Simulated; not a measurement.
# Cl4Be2Zn, PBE: a self-consistent calculation at fixed positions

Program: an electronic-structure code (development build), plane waves with its own PAW datasets. The cell is a known structure type with other elements put in, then strained and with its atoms displaced. It was generated, and needn't be a real material.

## Input

Lengths are in Å, energies in eV and positions fractional. Keys for the starting density, mixing and convergence are left out.

```yaml
crystal:
  lattice:
    - [-0.058265, 5.299478, -0.119949]
    - [5.316764, -0.058265, -0.102977]
    - [2.732208, 2.740535, -5.49918]
  atoms:
    - { symbol: Cl, position: [0.345198, 0.441196, 0.708864] }
    - { symbol: Cl, position: [0.637378, 0.067135, 0.258497] }
    - { symbol: Cl, position: [0.922289, 0.903794, 0.761895] }
    - { symbol: Cl, position: [0.095602, 0.64709, 0.27245] }
    - { symbol: Be, position: [0.771947, 0.281509, 0.482494] }
    - { symbol: Zn, position: [0.987987, 0.005137, 0.980952] }
    - { symbol: Be, position: [0.489012, 0.459649, 0.037081] }
kpoints:
  mp_grid: { grid: [4, 4, 4], shift: [0.5, 0.5, 0.0] }
magnetization:
  spin_polarized: false
scf:
  occupations: { method: fermi_dirac }
  lower_state_search: "off"
hamiltonian:
  pseudopotentials: { kind: paw }
  xc: pbe
basis:
  ecutwfc: 420
```

## Result

- Free energy: -7822.6332 eV per cell, -1117.5190 eV per atom (its zero depends on the PAW datasets)
- Energy extrapolated to zero smearing: -7822.5781 eV per cell
- Valence electrons: 44
- k-points at the start of the run: 32
- Spin: not polarised

Electrons near each atom are the smooth valence density's integral over a sphere (radii in Å: Cl 1.28, Be 1.31, Zn 1.40). The spheres may overlap, only waves up to 11 Å⁻¹ are summed, and the values aren't ionic charges.

| Atom | Electrons |
|---|---|
| Cl 1 | 6.18 |
| Cl 2 | 6.27 |
| Cl 3 | 6.45 |
| Cl 4 | 6.26 |
| Be 5 | 1.46 |
| Zn 6 | 11.99 |
| Be 7 | 1.27 |

Long-wave Fourier components of the smooth valence density, as its integral over the cell times exp(-iG·r), in electrons:

| h k l | d, Å | Re | Im |
|---|---|---|---|
| 0 0 1 | 5.380 | 8.23 | 0.75 |
| 0 1 1 | 4.840 | 11.7 | -0.02 |
| 1 0 1 | 4.839 | 12.4 | 3.51 |
| 0 1 0 | 4.691 | 9.82 | 1.52 |
| 1 0 0 | 4.667 | 11.6 | 0.76 |
| 1 -1 0 | 3.795 | 9.21 | 3.41 |
| 1 1 1 | 3.707 | 9.66 | 4.57 |
| 1 1 2 | 3.141 | 7.86 | -11.5 |
| 1 -1 1 | 3.108 | 8.20 | 14.7 |
| 1 -1 -1 | 3.094 | 10.8 | -13.8 |
| 1 0 2 | 3.034 | 4.24 | 5.41 |
| 0 1 2 | 3.028 | 4.98 | 1.15 |
| 1 1 0 | 2.972 | 10.3 | 13.6 |
| 0 1 -1 | 2.920 | 8.52 | 0.30 |

This state isn't known to be the ground state.
